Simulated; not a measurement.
# BaTiO3, r2SCANh: a self-consistent calculation at fixed positions

Program: an electronic-structure code (development build), plane waves with its own PAW datasets. The cell matches entry 1559964 of the Crystallography Open Database, at 1.004 times its volume per atom.

## Input

Lengths are in Å, energies in eV and positions fractional. Keys for the starting density, mixing and convergence are left out.

```yaml
crystal:
  lattice:
    - [3.99628059, 0.0, 0.0]
    - [0.0, 3.99628059, 0.0]
    - [0.0, 0.0, 4.02887791]
  atoms:
    - { symbol: Ba, position: [0.0, 0.0, 0.0] }
    - { symbol: Ti, position: [0.5, 0.5, 0.522], spin: 1.0 }
    - { symbol: O, position: [0.5, 0.5, 0.979] }
    - { symbol: O, position: [0.5, 0.0, 0.488] }
    - { symbol: O, position: [0.0, 0.5, 0.488] }
kpoints:
  mp_grid: { grid: [3, 3, 3], shift: [0, 0, 0] }
magnetization:
  spin_polarized: true
scf:
  occupations: { method: fermi_dirac, width: 0.0714 }
hamiltonian:
  pseudopotentials: { kind: paw }
  xc: r2scanh
basis:
  ecutwfc: 500
```

## Result

The hybrid ran on the mesh above. Its free energy and density were then corrected to a 5×5×5 mesh, by adding the change that an r2SCAN run showed between the two meshes.

- Free energy: -10182.8186 eV per cell, -2036.5637 eV per atom (its zero depends on the PAW datasets)
- Valence electrons: 40
- k-points at the start of the run: 6
- Spin: collinear, with every site's spin moment under 0.01 μB

Electrons near each atom are the smooth valence density's integral over a sphere (radii in Å: Ba 1.40, Ti 1.40, O 0.95). The spheres may overlap, only waves up to 11 Å⁻¹ are summed, and the values aren't ionic charges.

| Atom | Electrons |
|---|---|
| Ba 1 | 7.43 |
| Ti 2 | 11.72 |
| O 3 | 5.77 |
| O 4 | 5.75 |
| O 5 | 5.75 |

Long-wave Fourier components of the smooth valence density, as its integral over the cell times exp(-iG·r), in electrons:

| h k l | d, Å | Re | Im |
|---|---|---|---|
| 0 0 1 | 4.029 | -8.48 | 1.11 |
| 0 1 0 | 3.996 | -8.50 | 0.00 |
| 1 0 0 | 3.996 | -8.50 | 0.00 |
| 0 1 1 | 2.837 | 5.44 | -1.55 |
| 0 1 -1 | 2.837 | 5.44 | 1.55 |
| 1 0 1 | 2.837 | 5.44 | -1.55 |
| 1 0 -1 | 2.837 | 5.44 | 1.55 |
| 1 1 0 | 2.826 | 5.42 | 0.00 |
| 1 -1 0 | 2.826 | 5.42 | 0.00 |
| 1 1 1 | 2.313 | 7.16 | 1.84 |
| 1 1 -1 | 2.313 | 7.16 | -1.84 |
| 1 -1 1 | 2.313 | 7.16 | 1.84 |
| 1 -1 -1 | 2.313 | 7.16 | -1.84 |
| 0 0 2 | 2.014 | 14.6 | 0.47 |

This state isn't known to be the ground state. A hybrid can settle in a wrong state on a partly filled d or f shell, so these values are doubtful.
